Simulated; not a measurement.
# Pt2Se4AgAsS2, PBE: a self-consistent calculation at fixed positions

Program: an electronic-structure code (development build), plane waves with its own PAW datasets. The cell is a stack of two films. It was generated, and needn't be a real material.

## Input

Lengths are in Å, energies in eV and positions fractional. Keys for the starting density, mixing and convergence are left out.

```yaml
crystal:
  lattice:
    - [3.826521, -0.004899, -0.015758]
    - [1.921518, -6.322981, 0.086405]
    - [-0.038679, -0.137288, 9.418424]
  atoms:
    - { symbol: Pt, position: [0.102146, 0.484397, 0.141451] }
    - { symbol: Pt, position: [0.45473, 0.762397, 0.418666] }
    - { symbol: Se, position: [0.450884, 0.754992, 0.159572] }
    - { symbol: Se, position: [0.815237, 0.046112, 0.438978] }
    - { symbol: Se, position: [0.729387, 0.206699, 0.110969] }
    - { symbol: Se, position: [0.119072, 0.491239, 0.396799] }
    - { symbol: Ag, position: [0.398464, 0.131529, 0.840535] }
    - { symbol: As, position: [0.139773, 0.659369, 0.656086] }
    - { symbol: S, position: [0.74446, 0.413181, 0.752197] }
    - { symbol: S, position: [0.060644, 0.81864, 0.929083] }
kpoints:
  mp_grid: { grid: [5, 3, 2], shift: [0.5, 0.0, 0.5] }
magnetization:
  spin_polarized: false
scf:
  occupations: { method: cold, width: 0.112 }
  lower_state_search: "off"
hamiltonian:
  pseudopotentials: { kind: paw }
  xc: pbe
basis:
  ecutwfc: 420
```

## Result

- Free energy: -61171.9794 eV per cell, -6117.1979 eV per atom (its zero depends on the PAW datasets)
- Energy extrapolated to zero smearing: -61171.9821 eV per cell
- Valence electrons: 146
- k-points at the start of the run: 15
- Spin: not polarised

Electrons near each atom are the smooth valence density's integral over a sphere (radii in Å: Pt 1.40, Se 1.40, Ag 1.40, As 1.40, S 1.32). The spheres may overlap, only waves up to 11 Å⁻¹ are summed, and the values aren't ionic charges.

| Atom | Electrons |
|---|---|
| Pt 1 | 16.98 |
| Pt 2 | 17.03 |
| Se 3 | 15.02 |
| Se 4 | 14.79 |
| Se 5 | 14.80 |
| Se 6 | 15.07 |
| Ag 7 | 17.82 |
| As 8 | 13.67 |
| S 9 | 5.12 |
| S 10 | 5.07 |

Long-wave Fourier components of the smooth valence density, as its integral over the cell times exp(-iG·r), in electrons:

| h k l | d, Å | Re | Im |
|---|---|---|---|
| 0 0 1 | 9.415 | -3.61 | -24.1 |
| 0 1 0 | 6.319 | -8.57 | 10.4 |
| 0 1 1 | 5.320 | 11.9 | -9.14 |
| 0 1 -1 | 5.176 | -6.30 | -33.3 |
| 0 0 2 | 4.707 | 1.63 | 1.50 |
| 0 1 2 | 3.829 | 17.2 | 23.7 |
| 0 1 -2 | 3.723 | 4.53 | -19.9 |
| 1 1 0 | 3.665 | -1.49 | 17.0 |
| 1 0 0 | 3.659 | -2.73 | -14.6 |
| 1 0 -1 | 3.430 | -16.8 | 1.85 |
| 1 1 1 | 3.416 | -14.0 | -11.1 |
| 1 1 -1 | 3.415 | 2.94 | 1.12 |
| 1 0 1 | 3.392 | -1.88 | 0.10 |
| 0 2 0 | 3.159 | -6.17 | -23.8 |

This state isn't known to be the ground state.
